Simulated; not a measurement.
# CdMo2, PBE: a self-consistent calculation at fixed positions

Program: an electronic-structure code (development build), plane waves with its own PAW datasets. The cell is a crystal's, with a point defect. It was generated, and needn't be a real material.

## Input

Lengths are in Å, energies in eV and positions fractional. Keys for the starting density, mixing and convergence are left out.

```yaml
crystal:
  lattice:
    - [3.38509, -0.008949, -3.253935]
    - [0.012039, 3.306974, 0.020988]
    - [3.286062, 0.033027, 3.154906]
  atoms:
    - { symbol: Cd, position: [0.500505, 0.952998, 0.53837] }
    - { symbol: Mo, position: [0.012753, 0.524842, 0.510591] }
    - { symbol: Mo, position: [0.50468, 0.49145, 0.971659] }
kpoints:
  mp_grid: { grid: [4, 5, 4], shift: [0.5, 0.5, 0.0] }
magnetization:
  spin_polarized: false
scf:
  occupations: { method: fermi_dirac }
  lower_state_search: "off"
hamiltonian:
  pseudopotentials: { kind: paw }
  xc: pbe
basis:
  ecutwfc: 420
```

## Result

- Free energy: -18160.3129 eV per cell, -6053.4376 eV per atom (its zero depends on the PAW datasets)
- Energy extrapolated to zero smearing: -18160.2316 eV per cell
- Valence electrons: 48
- k-points at the start of the run: 40
- Spin: not polarised

Electrons near each atom are the smooth valence density's integral over a sphere (radii in Å: Cd 1.40, Mo 1.40). The spheres may overlap, only waves up to 11 Å⁻¹ are summed, and the values aren't ionic charges.

| Atom | Electrons |
|---|---|
| Cd 1 | 19.16 |
| Mo 2 | 12.21 |
| Mo 3 | 12.32 |

Long-wave Fourier components of the smooth valence density, as its integral over the cell times exp(-iG·r), in electrons:

| h k l | d, Å | Re | Im |
|---|---|---|---|
| 1 0 0 | 4.692 | -16.7 | -0.50 |
| 0 0 1 | 4.551 | -16.2 | 6.58 |
| 1 0 1 | 3.334 | -2.73 | -3.52 |
| 0 1 0 | 3.307 | -2.93 | 5.04 |
| 1 0 -1 | 3.203 | -2.42 | 5.13 |
| 1 -1 0 | 2.708 | -11.8 | 2.62 |
| 1 1 0 | 2.697 | -11.6 | -1.85 |
| 0 1 1 | 2.694 | -12.3 | -3.81 |
| 0 1 -1 | 2.657 | -10.4 | -5.96 |
| 1 1 1 | 2.357 | 22.0 | 0.00 |
| 2 0 0 | 2.346 | 22.2 | -1.29 |
| 1 -1 1 | 2.339 | 20.6 | -5.04 |
| 1 -1 -1 | 2.316 | 21.6 | -1.25 |
| 1 1 -1 | 2.286 | 19.9 | 3.69 |

This state isn't known to be the ground state.
